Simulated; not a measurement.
# Gd2Zn6Ge3, r2SCAN: a self-consistent calculation at fixed positions

Program: an electronic-structure code (development build), plane waves with its own PAW datasets. The cell matches entry 1533566 of the Crystallography Open Database, at 1.003 times its volume per atom.

## Input

Lengths are in Å, energies in eV and positions fractional. Keys for the starting density, mixing and convergence are left out.

```yaml
crystal:
  lattice:
    - [3.800227, 6.582186, 0.0]
    - [-3.800227, 6.582186, 0.0]
    - [0.0, 0.0, 4.032977]
  atoms:
    - { symbol: Gd, position: [0.3333, 0.3334, 0.0] }
    - { symbol: Gd, position: [0.6667, 0.6666, 0.0] }
    - { symbol: Zn, position: [0.7128, 0.2872, 0.5] }
    - { symbol: Zn, position: [0.2872, 0.0, 0.5] }
    - { symbol: Zn, position: [0.0, 0.7128, 0.5] }
    - { symbol: Ge, position: [0.3871, 0.6129, 0.5] }
    - { symbol: Ge, position: [0.6129, 0.0, 0.5] }
    - { symbol: Ge, position: [0.0, 0.3871, 0.5] }
    - { symbol: Zn, position: [0.1916, 0.8084, 0.0] }
    - { symbol: Zn, position: [0.8084, 0.0, 0.0] }
    - { symbol: Zn, position: [0.0, 0.1916, 0.0] }
kpoints:
  mp_grid: { grid: [3, 3, 5], shift: [0.0, 0.0, 0.0] }
magnetization:
  spin_polarized: false
scf:
  occupations: { method: fermi_dirac }
  lower_state_search: standard
hamiltonian:
  pseudopotentials: { kind: paw }
  xc: r2scan
basis:
  ecutwfc: 500
```

## Result

- Free energy: -51544.2509 eV per cell, -4685.8410 eV per atom (its zero depends on the PAW datasets)
- Energy extrapolated to zero smearing: -51544.1042 eV per cell
- Valence electrons: 150
- k-points at the start of the run: 23 (the crystal's symmetry wasn't imposed)
- Spin: not polarised

Electrons near each atom are the smooth valence density's integral over a sphere (radii in Å: Gd 1.40, Zn 1.40, Ge 1.40). The spheres may overlap, only waves up to 11 Å⁻¹ are summed, and the values aren't ionic charges.

| Atom | Electrons |
|---|---|
| Gd 1 | 15.84 |
| Gd 2 | 15.84 |
| Zn 3 | 11.34 |
| Zn 4 | 11.34 |
| Zn 5 | 11.34 |
| Ge 6 | 13.19 |
| Ge 7 | 13.19 |
| Ge 8 | 13.19 |
| Zn 9 | 11.47 |
| Zn 10 | 11.47 |
| Zn 11 | 11.47 |

Long-wave Fourier components of the smooth valence density, as its integral over the cell times exp(-iG·r), in electrons:

| h k l | d, Å | Re | Im |
|---|---|---|---|
| 0 1 0 | 6.582 | 2.46 | 0.00 |
| 1 0 0 | 6.582 | 2.48 | 0.00 |
| 1 1 0 | 6.582 | 2.48 | 0.00 |
| 0 0 1 | 4.033 | -7.72 | 0.00 |
| 1 -1 0 | 3.800 | -3.04 | 13.8 |
| 1 2 0 | 3.800 | -3.04 | 13.8 |
| 2 1 0 | 3.800 | -3.04 | -13.8 |
| 0 1 1 | 3.439 | 4.51 | 0.00 |
| 0 1 -1 | 3.439 | 4.51 | 0.00 |
| 1 0 1 | 3.439 | 4.52 | 0.00 |
| 1 0 -1 | 3.439 | 4.53 | 0.00 |
| 1 1 1 | 3.439 | 4.52 | 0.00 |
| 1 1 -1 | 3.439 | 4.53 | 0.00 |
| 0 2 0 | 3.291 | -9.24 | 0.00 |

This state isn't known to be the ground state.
